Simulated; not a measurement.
# Rh4As4Er2Nb, a composed functional: a self-consistent calculation at fixed positions

Program: an electronic-structure code (development build), plane waves with its own PAW datasets. The cell is a crystal's, with a point defect. It was generated, and needn't be a real material.

## Input

Lengths are in Å, energies in eV and positions fractional. Keys for the starting density, mixing and convergence are left out.

```yaml
crystal:
  lattice:
    - [3.971624, 0.000953, 4.5e-05]
    - [-1.984987, 3.429912, -0.000676]
    - [0.000194, -0.003224, 16.972859]
  atoms:
    - { symbol: Rh, position: [0.364058, 0.709518, 0.167497] }
    - { symbol: Rh, position: [0.668459, 0.30182, 0.671469] }
    - { symbol: Rh, position: [0.308836, 0.627855, 0.321721] }
    - { symbol: Rh, position: [0.69037, 0.333754, 0.837164] }
    - { symbol: As, position: [0.260048, 0.67393, 0.607009] }
    - { symbol: As, position: [0.672143, 0.351411, 0.112532] }
    - { symbol: As, position: [0.340199, 0.719528, 0.901688] }
    - { symbol: As, position: [0.651598, 0.324785, 0.392484] }
    - { symbol: Er, position: [0.014759, 0.025814, 0.984434] }
    - { symbol: Er, position: [0.041652, 0.978463, 0.500701] }
    - { symbol: Nb, position: [0.055209, 0.057748, 0.761517] }
kpoints:
  mp_grid: { grid: [5, 5, 1], shift: [0.0, 0.0, 0.5] }
magnetization:
  spin_polarized: false
scf:
  occupations: { method: gaussian, width: 0.1675 }
  lower_state_search: standard
hamiltonian:
  pseudopotentials: { kind: paw }
  xc: { exchange: r2scan, correlation: pbesol }
basis:
  ecutwfc: 500
```

## Result

- Free energy: -73965.0944 eV per cell, -6724.0995 eV per atom (its zero depends on the PAW datasets)
- Energy extrapolated to zero smearing: -73964.8445 eV per cell
- Valence electrons: 185
- k-points at the start of the run: 13
- Spin: not polarised

Electrons near each atom are the smooth valence density's integral over a sphere (radii in Å: Rh 1.40, As 1.40, Er 1.40, Nb 1.40). The spheres may overlap, only waves up to 11 Å⁻¹ are summed, and the values aren't ionic charges.

| Atom | Electrons |
|---|---|
| Rh 1 | 16.18 |
| Rh 2 | 16.49 |
| Rh 3 | 16.02 |
| Rh 4 | 16.62 |
| As 5 | 14.43 |
| As 6 | 14.21 |
| As 7 | 14.57 |
| As 8 | 14.17 |
| Er 9 | 20.06 |
| Er 10 | 20.03 |
| Nb 11 | 11.25 |

Long-wave Fourier components of the smooth valence density, as its integral over the cell times exp(-iG·r), in electrons:

| h k l | d, Å | Re | Im |
|---|---|---|---|
| 0 0 1 | 16.973 | 2.79 | 13.2 |
| 0 0 2 | 8.486 | 8.03 | 4.60 |
| 0 0 3 | 5.658 | -2.49 | 0.22 |
| 0 0 4 | 4.243 | -23.1 | 7.53 |
| 1 0 0 | 3.438 | -2.31 | -8.29 |
| 1 -1 0 | 3.437 | -16.4 | -8.90 |
| 0 1 0 | 3.430 | -1.30 | -2.77 |
| 0 0 5 | 3.395 | -4.53 | 17.4 |
| 1 0 -1 | 3.370 | 5.60 | -8.76 |
| 1 0 1 | 3.369 | -13.2 | 18.8 |
| 1 -1 1 | 3.368 | 14.8 | 10.3 |
| 1 -1 -1 | 3.368 | -11.5 | 6.56 |
| 0 1 -1 | 3.363 | -12.7 | -13.8 |
| 0 1 1 | 3.362 | 17.3 | 12.3 |

This state isn't known to be the ground state.
